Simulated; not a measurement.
# Sb12Rh4, a composed functional: a self-consistent calculation at fixed positions

Program: an electronic-structure code (development build), plane waves with its own PAW datasets. The cell is a known structure type with other elements put in, then strained and with its atoms displaced. It was generated, and needn't be a real material.

## Input

Lengths are in Å, energies in eV and positions fractional. Keys for the starting density, mixing and convergence are left out.

```yaml
crystal:
  lattice:
    - [-4.583641, 4.553291, 4.534053]
    - [4.591641, -4.609996, 4.598759]
    - [4.584847, 4.611203, -4.590759]
  atoms:
    - { symbol: Sb, position: [0.490479, 0.148142, 0.337047] }
    - { symbol: Sb, position: [0.799853, 0.140301, 0.638472] }
    - { symbol: Sb, position: [0.508001, 0.854833, 0.658699] }
    - { symbol: Sb, position: [0.184037, 0.832625, 0.340151] }
    - { symbol: Sb, position: [0.336884, 0.494536, 0.149438] }
    - { symbol: Sb, position: [0.664461, 0.809165, 0.161772] }
    - { symbol: Sb, position: [0.659429, 0.496164, 0.840132] }
    - { symbol: Sb, position: [0.342641, 0.181777, 0.840871] }
    - { symbol: Sb, position: [0.142535, 0.333035, 0.484984] }
    - { symbol: Sb, position: [0.144153, 0.643516, 0.800667] }
    - { symbol: Sb, position: [0.83441, 0.649103, 0.507536] }
    - { symbol: Sb, position: [0.83937, 0.327187, 0.173318] }
    - { symbol: Rh, position: [0.495987, 0.48916, 0.501821] }
    - { symbol: Rh, position: [0.99486, 0.994482, 0.490302] }
    - { symbol: Rh, position: [0.517214, 0.011986, 0.006053] }
    - { symbol: Rh, position: [0.000354, 0.499392, 0.004226] }
kpoints:
  mp_grid: { grid: [3, 3, 3], shift: [0.0, 0.5, 0.0] }
magnetization:
  spin_polarized: false
scf:
  occupations: { method: fermi_dirac, width: 0.0758 }
  lower_state_search: "off"
hamiltonian:
  pseudopotentials: { kind: paw }
  xc: { exchange: { pbe: 0.18, b88: 0.82 }, correlation: pbe }
basis:
  ecutwfc: 420
```

## Result

- Free energy: -103689.5821 eV per cell, -6480.5989 eV per atom (its zero depends on the PAW datasets)
- Energy extrapolated to zero smearing: -103689.5780 eV per cell
- Valence electrons: 248
- k-points at the start of the run: 14
- Spin: not polarised

Electrons near each atom are the smooth valence density's integral over a sphere (radii in Å: Sb 1.40, Rh 1.40). The spheres may overlap, only waves up to 11 Å⁻¹ are summed, and the values aren't ionic charges.

| Atom | Electrons |
|---|---|
| Sb 1 | 13.22 |
| Sb 2 | 13.24 |
| Sb 3 | 13.22 |
| Sb 4 | 13.24 |
| Sb 5 | 13.20 |
| Sb 6 | 13.23 |
| Sb 7 | 13.23 |
| Sb 8 | 13.19 |
| Sb 9 | 13.24 |
| Sb 10 | 13.18 |
| Sb 11 | 13.20 |
| Sb 12 | 13.31 |
| Rh 13 | 16.59 |
| Rh 14 | 16.63 |
| Rh 15 | 16.61 |
| Rh 16 | 16.64 |

Long-wave Fourier components of the smooth valence density, as its integral over the cell times exp(-iG·r), in electrons:

| h k l | d, Å | Re | Im |
|---|---|---|---|
| 0 1 -1 | 6.509 | -16.1 | 0.09 |
| 0 0 1 | 6.485 | -16.6 | -2.40 |
| 1 -1 0 | 6.483 | -16.7 | 0.40 |
| 0 1 0 | 6.479 | -13.9 | -3.20 |
| 1 0 -1 | 6.467 | -13.4 | 2.00 |
| 1 0 0 | 6.429 | -14.6 | 4.07 |
| 1 -1 -1 | 4.588 | -47.4 | 0.72 |
| 1 -1 1 | 4.582 | -41.6 | -0.75 |
| 1 1 -1 | 4.566 | -43.4 | 3.26 |
| 1 -2 1 | 3.756 | -13.9 | -3.78 |
| 0 1 -2 | 3.755 | -14.1 | -5.65 |
| 1 -2 0 | 3.752 | -14.7 | 1.24 |
| 0 2 -1 | 3.751 | -13.8 | -7.26 |
| 1 0 -2 | 3.748 | -14.7 | 2.34 |

This state isn't known to be the ground state.
